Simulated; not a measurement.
# Au4Ca8, r2SCAN: a self-consistent calculation at fixed positions

Program: an electronic-structure code (development build), plane waves with its own PAW datasets. The cell is a known structure type with other elements put in, at an estimated volume. It was generated, and needn't be a real material.

## Input

Lengths are in Å, energies in eV and positions fractional. Keys for the starting density, mixing and convergence are left out.

```yaml
crystal:
  lattice:
    - [8.138531, 0.0, 0.0]
    - [0.0, 4.097137, 0.0]
    - [2.702819, 0.0, 7.705609]
  atoms:
    - { symbol: Au, position: [0.624, 0.4938, 0.1243] }
    - { symbol: Au, position: [0.124, 0.5062, 0.6243] }
    - { symbol: Au, position: [0.3729, 0.9941, 0.8731] }
    - { symbol: Au, position: [0.8729, 0.0059, 0.3731] }
    - { symbol: Ca, position: [0.3623, 0.9862, 0.5728] }
    - { symbol: Ca, position: [0.8623, 0.0138, 0.0728] }
    - { symbol: Ca, position: [0.8838, 0.052, 0.6747] }
    - { symbol: Ca, position: [0.3838, 0.948, 0.1747] }
    - { symbol: Ca, position: [0.6366, 0.4464, 0.4209] }
    - { symbol: Ca, position: [0.1366, 0.5536, 0.9209] }
    - { symbol: Ca, position: [0.1128, 0.5585, 0.3235] }
    - { symbol: Ca, position: [0.6128, 0.4415, 0.8235] }
kpoints:
  mp_grid: { grid: [3, 5, 3], shift: [0.5, 0.0, 0.5] }
magnetization:
  spin_polarized: false
scf:
  occupations: { method: fermi_dirac, width: 0.0512 }
  lower_state_search: "off"
hamiltonian:
  pseudopotentials: { kind: paw }
  xc: r2scan
basis:
  ecutwfc: 500
```

## Result

- Free energy: -67223.7289 eV per cell, -5601.9774 eV per atom (its zero depends on the PAW datasets)
- Energy extrapolated to zero smearing: -67223.7031 eV per cell
- Valence electrons: 156
- k-points at the start of the run: 15
- Spin: not polarised

Electrons near each atom are the smooth valence density's integral over a sphere (radii in Å: Au 1.40, Ca 1.40). The spheres may overlap, only waves up to 11 Å⁻¹ are summed, and the values aren't ionic charges.

| Atom | Electrons |
|---|---|
| Au 1 | 18.19 |
| Au 2 | 18.19 |
| Au 3 | 18.20 |
| Au 4 | 18.20 |
| Ca 5 | 8.81 |
| Ca 6 | 8.81 |
| Ca 7 | 8.82 |
| Ca 8 | 8.82 |
| Ca 9 | 8.85 |
| Ca 10 | 8.85 |
| Ca 11 | 8.82 |
| Ca 12 | 8.82 |

Long-wave Fourier components of the smooth valence density, as its integral over the cell times exp(-iG·r), in electrons:

| h k l | d, Å | Re | Im |
|---|---|---|---|
| 1 0 1 | 6.650 | 0.48 | 0.23 |
| 1 0 -1 | 4.715 | -48.0 | -0.17 |
| 0 1 0 | 4.097 | 0.91 | 0.00 |
| 0 0 2 | 3.853 | -0.87 | 0.43 |
| 2 0 0 | 3.840 | -0.96 | 0.03 |
| 0 1 1 | 3.618 | 3.81 | 2.51 |
| 0 1 -1 | 3.618 | -3.81 | 2.51 |
| 1 1 0 | 3.615 | 11.3 | 2.52 |
| 1 -1 0 | 3.615 | -11.3 | -2.52 |
| 1 1 1 | 3.488 | 1.04 | -35.0 |
| 1 -1 1 | 3.488 | 1.04 | -35.0 |
| 2 0 2 | 3.325 | -16.4 | -0.46 |
| 1 1 -1 | 3.093 | 0.63 | 0.79 |
| 1 -1 -1 | 3.093 | 0.63 | 0.79 |

This state isn't known to be the ground state.
